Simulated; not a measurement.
# Hg31P, r2SCAN: a self-consistent calculation at fixed positions

Program: an electronic-structure code (development build), plane waves with its own PAW datasets. The cell is a crystal's, with a point defect. It was generated, and needn't be a real material.

## Input

Lengths are in Å, energies in eV and positions fractional. Keys for the starting density, mixing and convergence are left out.

```yaml
crystal:
  lattice:
    - [-3.734094, -3.760018, 3.721548]
    - [7.480221, 0.029665, 7.484794]
    - [-3.693062, 11.25732, 3.739846]
  atoms:
    - { symbol: Hg, position: [0.991375, 0.00838, 0.996976] }
    - { symbol: Hg, position: [0.246919, 0.990257, 0.26876] }
    - { symbol: Hg, position: [0.985132, 0.497955, 0.996736] }
    - { symbol: Hg, position: [0.497048, 0.006177, 0.507517] }
    - { symbol: Hg, position: [0.003247, 0.991669, 0.501251] }
    - { symbol: Hg, position: [0.083835, 0.255369, 0.346933] }
    - { symbol: Hg, position: [0.253399, 0.503977, 0.258094] }
    - { symbol: Hg, position: [0.742948, 0.993902, 0.760662] }
    - { symbol: Hg, position: [0.259509, 0.002625, 0.741133] }
    - { symbol: Hg, position: [0.382936, 0.253864, 0.626602] }
    - { symbol: Hg, position: [0.508784, 0.510009, 0.494675] }
    - { symbol: Hg, position: [0.980899, 0.489143, 0.493569] }
    - { symbol: Hg, position: [0.114652, 0.732987, 0.376436] }
    - { symbol: Hg, position: [0.514648, 0.003482, 0.021712] }
    - { symbol: P, position: [0.627405, 0.253342, 0.868274] }
    - { symbol: Hg, position: [0.129116, 0.242786, 0.864315] }
    - { symbol: Hg, position: [0.762268, 0.504616, 0.75729] }
    - { symbol: Hg, position: [0.239465, 0.500153, 0.748861] }
    - { symbol: Hg, position: [0.370531, 0.746686, 0.629207] }
    - { symbol: Hg, position: [0.755696, 0.990968, 0.265347] }
    - { symbol: Hg, position: [0.865497, 0.248922, 0.1152] }
    - { symbol: Hg, position: [0.384339, 0.241657, 0.140931] }
    - { symbol: Hg, position: [0.499808, 0.514217, 0.996444] }
    - { symbol: Hg, position: [0.632956, 0.748655, 0.877256] }
    - { symbol: Hg, position: [0.131121, 0.771463, 0.870959] }
    - { symbol: Hg, position: [0.618099, 0.249205, 0.381539] }
    - { symbol: Hg, position: [0.767162, 0.499032, 0.250801] }
    - { symbol: Hg, position: [0.853462, 0.75378, 0.124284] }
    - { symbol: Hg, position: [0.375797, 0.747176, 0.12792] }
    - { symbol: Hg, position: [0.890452, 0.247124, 0.628653] }
    - { symbol: Hg, position: [0.617649, 0.743915, 0.36666] }
    - { symbol: Hg, position: [0.893014, 0.735382, 0.623568] }
kpoints:
  mp_grid: { grid: [3, 2, 2], shift: [0.0, 0.5, 0.5] }
magnetization:
  spin_polarized: false
scf:
  occupations: { method: fermi_dirac }
  lower_state_search: "off"
hamiltonian:
  pseudopotentials: { kind: paw }
  xc: r2scan
basis:
  ecutwfc: 500
```

## Result

- Free energy: -429419.3814 eV per cell, -13419.3557 eV per atom (its zero depends on the PAW datasets)
- Energy extrapolated to zero smearing: -429419.2228 eV per cell
- Valence electrons: 625
- k-points at the start of the run: 6
- Spin: not polarised

Electrons near each atom are the smooth valence density's integral over a sphere (radii in Å: Hg 1.40, P 1.39). The spheres may overlap, only waves up to 11 Å⁻¹ are summed, and the values aren't ionic charges.

| Atom | Electrons |
|---|---|
| Hg 1 | 18.54 |
| Hg 2 | 18.53 |
| Hg 3 | 18.53 |
| Hg 4 | 18.53 |
| Hg 5 | 18.53 |
| Hg 6 | 18.54 |
| Hg 7 | 18.55 |
| Hg 8 | 18.52 |
| Hg 9 | 18.54 |
| Hg 10 | 18.51 |
| Hg 11 | 18.54 |
| Hg 12 | 18.55 |
| Hg 13 | 18.55 |
| Hg 14 | 18.52 |
| P 15 | 3.92 |
| Hg 16 | 18.49 |
| Hg 17 | 18.52 |
| Hg 18 | 18.53 |
| Hg 19 | 18.53 |
| Hg 20 | 18.54 |
| Hg 21 | 18.53 |
| Hg 22 | 18.52 |
| Hg 23 | 18.52 |
| Hg 24 | 18.53 |
| Hg 25 | 18.53 |
| Hg 26 | 18.53 |
| Hg 27 | 18.54 |
| Hg 28 | 18.53 |
| Hg 29 | 18.54 |
| Hg 30 | 18.53 |
| Hg 31 | 18.55 |
| Hg 32 | 18.53 |

Long-wave Fourier components of the smooth valence density, as its integral over the cell times exp(-iG·r), in electrons:

| h k l | d, Å | Re | Im |
|---|---|---|---|
| 0 0 1 | 12.217 | -13.4 | -12.9 |
| 0 1 0 | 10.582 | -1.14 | 18.0 |
| 0 1 1 | 8.018 | -5.61 | 11.3 |
| 0 1 -1 | 7.979 | 11.6 | 7.73 |
| 1 0 0 | 6.368 | 14.1 | 0.59 |
| 1 0 -1 | 6.121 | -8.40 | -7.70 |
| 0 0 2 | 6.108 | -12.4 | -5.33 |
| 1 -1 0 | 5.460 | 2.48 | 9.25 |
| 1 1 0 | 5.452 | -11.3 | -17.5 |
| 1 -1 -1 | 5.308 | 13.2 | 7.35 |
| 0 1 2 | 5.302 | -14.4 | -0.95 |
| 0 2 0 | 5.291 | 13.8 | -7.84 |
| 1 1 -1 | 5.289 | -13.5 | -3.01 |
| 0 1 -2 | 5.279 | 14.9 | 8.07 |

This state isn't known to be the ground state.
